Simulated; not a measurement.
# BYbRh3Cd4Pr4, PBE +U: a self-consistent calculation at fixed positions

Program: an electronic-structure code (development build), plane waves with its own PAW datasets. The cell is a stack of two films. It was generated, and needn't be a real material.

## Input

Lengths are in Å, energies in eV and positions fractional. Keys for the starting density, mixing and convergence are left out.

```yaml
crystal:
  lattice:
    - [4.11066, 0.00564, 0.065828]
    - [-0.00564, -3.974975, -0.037084]
    - [0.316072, 0.178056, 19.66336]
  atoms:
    - { symbol: B, position: [0.162154, 0.553448, 0.175124] }
    - { symbol: Yb, position: [0.651648, 0.06908, 0.064394] }
    - { symbol: Rh, position: [0.174298, 0.581225, 0.055944] }
    - { symbol: Rh, position: [0.197944, 0.05502, 0.174434] }
    - { symbol: Rh, position: [0.689674, 0.575491, 0.177854] }
    - { symbol: Cd, position: [0.636206, 0.234597, 0.293165] }
    - { symbol: Cd, position: [0.643254, 0.266852, 0.474463] }
    - { symbol: Cd, position: [0.615953, 0.286207, 0.656741] }
    - { symbol: Cd, position: [0.667522, 0.258735, 0.838595] }
    - { symbol: Pr, position: [0.174661, 0.813775, 0.387754] }
    - { symbol: Pr, position: [0.155174, 0.754428, 0.576028] }
    - { symbol: Pr, position: [0.100948, 0.756815, 0.750793] }
    - { symbol: Pr, position: [0.11817, 0.775049, 0.926295] }
kpoints:
  mp_grid: { grid: [5, 5, 1], shift: [0.5, 0.0, 0.0] }
magnetization:
  spin_polarized: false
scf:
  occupations: { method: fermi_dirac }
hamiltonian:
  pseudopotentials: { kind: paw }
  xc: pbe
  hubbard:
    projectors: all-electron-ortho-atomic
    sites:
      - { species: Pr, l: f, u: 7.77, j: 0.97 }
      - { species: Rh, l: d, u: 3.74, j: 0.85 }
      - { species: Yb, l: f, u: 6.3, j: 0.55 }
basis:
  ecutwfc: 420
```

## Result

- Free energy: -93899.6096 eV per cell, -7223.0469 eV per atom (its zero depends on the PAW datasets)
- Energy extrapolated to zero smearing: -93899.4332 eV per cell
- Valence electrons: 210
- k-points at the start of the run: 13
- Spin: not polarised

Electrons near each atom are the smooth valence density's integral over a sphere (radii in Å: B 1.15, Yb 1.40, Rh 1.40, Cd 1.40, Pr 1.40). The spheres may overlap, only waves up to 11 Å⁻¹ are summed, and the values aren't ionic charges.

| Atom | Electrons |
|---|---|
| B 1 | 3.29 |
| Yb 2 | 22.25 |
| Rh 3 | 16.35 |
| Rh 4 | 16.57 |
| Rh 5 | 16.54 |
| Cd 6 | 18.72 |
| Cd 7 | 18.76 |
| Cd 8 | 18.80 |
| Cd 9 | 18.82 |
| Pr 10 | 10.32 |
| Pr 11 | 10.36 |
| Pr 12 | 10.37 |
| Pr 13 | 10.41 |

Eigenvalues of the Hubbard occupation matrices (for one spin):

- Yb 2 4f: 0.98 0.99 0.99 0.99 0.99 0.99 0.99
- Rh 3 4d: 0.80 0.82 0.86 0.87 0.93
- Rh 4 4d: 0.77 0.80 0.85 0.88 0.94
- Rh 5 4d: 0.77 0.80 0.86 0.88 0.93
- Pr 10 4f: 0.00 0.00 0.00 0.00 0.00 0.01 0.99
- Pr 11 4f: 0.00 0.00 0.00 0.00 0.00 0.00 0.99
- Pr 12 4f: 0.00 0.00 0.00 0.00 0.00 0.01 0.99
- Pr 13 4f: 0.00 0.00 0.01 0.01 0.01 0.01 0.99

Long-wave Fourier components of the smooth valence density, as its integral over the cell times exp(-iG·r), in electrons:

| h k l | d, Å | Re | Im |
|---|---|---|---|
| 0 0 1 | 19.653 | 19.2 | -20.8 |
| 0 0 2 | 9.827 | -3.03 | -28.4 |
| 0 0 3 | 6.551 | -15.0 | -17.5 |
| 0 0 4 | 4.913 | -13.1 | -8.30 |
| 1 0 0 | 4.109 | -24.7 | 27.5 |
| 1 0 1 | 4.048 | 8.38 | 0.16 |
| 1 0 -1 | 3.997 | 10.1 | -11.1 |
| 0 1 0 | 3.974 | 4.91 | -31.9 |
| 0 0 5 | 3.931 | -6.70 | -34.5 |
| 0 1 -1 | 3.909 | 6.59 | 21.6 |
| 0 1 1 | 3.882 | 5.85 | 6.28 |
| 1 0 2 | 3.835 | -0.33 | -5.75 |
| 1 0 -2 | 3.748 | 9.46 | -12.5 |
| 0 1 -2 | 3.708 | -2.15 | 9.67 |

This state isn't known to be the ground state.
